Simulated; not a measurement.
# Mo4S8Al, a composed functional: a self-consistent calculation at fixed positions

Program: an electronic-structure code (development build), plane waves with its own PAW datasets. The cell is strained, with displaced atoms. It was generated, and needn't be a real material.

## Input

Lengths are in Å, energies in eV and positions fractional. Keys for the starting density, mixing and convergence are left out.

```yaml
crystal:
  lattice:
    - [7.022391, 0.048626, -0.004557]
    - [3.513688, 5.867026, 0.236604]
    - [3.481663, 2.182348, 5.568142]
  atoms:
    - { symbol: Mo, position: [0.452823, 0.335508, 0.41857] }
    - { symbol: S, position: [0.634464, 0.637605, 0.665861] }
    - { symbol: S, position: [0.599711, 0.639275, 0.137156] }
    - { symbol: S, position: [0.131882, 0.592381, 0.608298] }
    - { symbol: S, position: [0.661723, 0.054488, 0.634265] }
    - { symbol: Al, position: [0.048504, 0.967851, 0.931264] }
    - { symbol: S, position: [0.10268, 0.181085, 0.568377] }
    - { symbol: S, position: [0.676213, 0.144014, 0.082731] }
    - { symbol: S, position: [0.173024, 0.593068, 0.133023] }
    - { symbol: S, position: [0.129301, 0.124526, 0.134569] }
    - { symbol: Mo, position: [0.404035, 0.371782, 0.857723] }
    - { symbol: Mo, position: [0.841016, 0.410141, 0.421117] }
    - { symbol: Mo, position: [0.420273, 0.807436, 0.393006] }
kpoints:
  mp_grid: { grid: [3, 4, 4], shift: [0.0, 0.0, 0.5] }
magnetization:
  spin_polarized: false
scf:
  occupations: { method: fermi_dirac }
  lower_state_search: "off"
hamiltonian:
  pseudopotentials: { kind: paw }
  xc: { exchange: slater, correlation: lyp }
basis:
  ecutwfc: 420
```

## Result

- Free energy: -26513.7880 eV per cell, -2039.5222 eV per atom (its zero depends on the PAW datasets)
- Energy extrapolated to zero smearing: -26513.6888 eV per cell
- Valence electrons: 107
- k-points at the start of the run: 24
- Spin: not polarised

Electrons near each atom are the smooth valence density's integral over a sphere (radii in Å: Mo 1.40, S 1.32, Al 1.40). The spheres may overlap, only waves up to 11 Å⁻¹ are summed, and the values aren't ionic charges.

| Atom | Electrons |
|---|---|
| Mo 1 | 13.26 |
| S 2 | 5.49 |
| S 3 | 5.77 |
| S 4 | 5.41 |
| S 5 | 5.62 |
| Al 6 | 2.98 |
| S 7 | 6.06 |
| S 8 | 5.48 |
| S 9 | 5.57 |
| S 10 | 5.30 |
| Mo 11 | 12.75 |
| Mo 12 | 13.18 |
| Mo 13 | 12.90 |

Long-wave Fourier components of the smooth valence density, as its integral over the cell times exp(-iG·r), in electrons:

| h k l | d, Å | Re | Im |
|---|---|---|---|
| 1 1 1 | 5.732 | -14.1 | 13.1 |
| 1 0 0 | 5.717 | -21.9 | -5.65 |
| 0 0 1 | 5.478 | -20.2 | -8.88 |
| 0 1 0 | 5.362 | -18.9 | -13.5 |
| 0 1 1 | 4.942 | 10.5 | 0.10 |
| 1 1 0 | 4.784 | 6.74 | -1.00 |
| 1 0 1 | 4.739 | 4.70 | -3.50 |
| 2 1 1 | 3.511 | 4.73 | 6.35 |
| 1 0 -1 | 3.464 | 2.19 | -4.08 |
| 1 1 2 | 3.454 | 2.37 | 2.91 |
| 1 2 1 | 3.412 | 1.07 | -6.41 |
| 1 -1 0 | 3.389 | 1.91 | 1.20 |
| 0 1 -1 | 3.240 | 1.50 | 0.83 |
| 1 2 2 | 2.986 | 6.22 | 13.9 |

This state isn't known to be the ground state.
